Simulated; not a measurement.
# Y4O6Pb4, a composed functional: a self-consistent calculation at fixed positions

Program: an electronic-structure code (development build), plane waves with its own PAW datasets. The cell is a known structure type with other elements put in, at an estimated volume. It was generated, and needn't be a real material.

## Input

Lengths are in Å, energies in eV and positions fractional. Keys for the starting density, mixing and convergence are left out.

```yaml
crystal:
  lattice:
    - [-4.073943, 4.073943, 4.073943]
    - [4.073943, -4.073943, 4.073943]
    - [4.073943, 4.073943, -4.073943]
  atoms:
    - { symbol: "Y", position: [0.0464, 0.0464, 0.0464] }
    - { symbol: "Y", position: [0.5, 0.0, 0.4536] }
    - { symbol: "Y", position: [0.4536, 0.5, 0.0] }
    - { symbol: "Y", position: [0.0, 0.4536, 0.5] }
    - { symbol: O, position: [0.25, 0.5387, 0.2887] }
    - { symbol: O, position: [0.75, 0.9613, 0.2113] }
    - { symbol: O, position: [0.2887, 0.25, 0.5387] }
    - { symbol: O, position: [0.2113, 0.75, 0.9613] }
    - { symbol: O, position: [0.5387, 0.2887, 0.25] }
    - { symbol: O, position: [0.9613, 0.2113, 0.75] }
    - { symbol: Pb, position: [0.5124, 0.5124, 0.5124] }
    - { symbol: Pb, position: [0.5, 0.0, 0.9876] }
    - { symbol: Pb, position: [0.9876, 0.5, 0.0] }
    - { symbol: Pb, position: [0.0, 0.9876, 0.5] }
kpoints:
  mp_grid: { grid: [3, 3, 3], shift: [0.0, 0.0, 0.0] }
magnetization:
  spin_polarized: false
scf:
  occupations: { method: fermi_dirac }
  lower_state_search: "off"
hamiltonian:
  pseudopotentials: { kind: paw }
  xc: { exchange: r2scan, correlation: pbesol }
basis:
  ecutwfc: 500
```

## Result

- Free energy: -66626.2435 eV per cell, -4759.0174 eV per atom (its zero depends on the PAW datasets)
- Energy extrapolated to zero smearing: -66626.0816 eV per cell
- Valence electrons: 136
- k-points at the start of the run: 4
- Spin: not polarised

Electrons near each atom are the smooth valence density's integral over a sphere (radii in Å: Y 1.40, O 0.95, Pb 1.40). The spheres may overlap, only waves up to 11 Å⁻¹ are summed, and the values aren't ionic charges.

| Atom | Electrons |
|---|---|
| Y 1 | 8.72 |
| Y 2 | 8.72 |
| Y 3 | 8.72 |
| Y 4 | 8.72 |
| O 5 | 5.73 |
| O 6 | 5.73 |
| O 7 | 5.73 |
| O 8 | 5.73 |
| O 9 | 5.73 |
| O 10 | 5.73 |
| Pb 11 | 12.32 |
| Pb 12 | 12.32 |
| Pb 13 | 12.32 |
| Pb 14 | 12.32 |

Long-wave Fourier components of the smooth valence density, as its integral over the cell times exp(-iG·r), in electrons:

| h k l | d, Å | Re | Im |
|---|---|---|---|
| 0 0 1 | 5.761 | 0.00 | -11.1 |
| 0 1 0 | 5.761 | 0.00 | -11.1 |
| 0 1 -1 | 5.761 | 0.00 | 11.1 |
| 1 0 0 | 5.761 | 0.00 | -11.1 |
| 1 0 -1 | 5.761 | 0.00 | -11.1 |
| 1 -1 0 | 5.761 | 0.00 | 11.1 |
| 1 1 -1 | 4.074 | -21.3 | 0.00 |
| 1 -1 1 | 4.074 | -21.3 | 0.00 |
| 1 -1 -1 | 4.074 | -21.3 | 0.00 |
| 0 1 1 | 3.326 | 3.46 | 6.80 |
| 0 1 -2 | 3.326 | 3.46 | 6.80 |
| 0 2 -1 | 3.326 | -3.46 | 6.80 |
| 1 0 1 | 3.326 | 3.46 | 6.80 |
| 1 0 -2 | 3.326 | -3.46 | -6.80 |

This state isn't known to be the ground state.
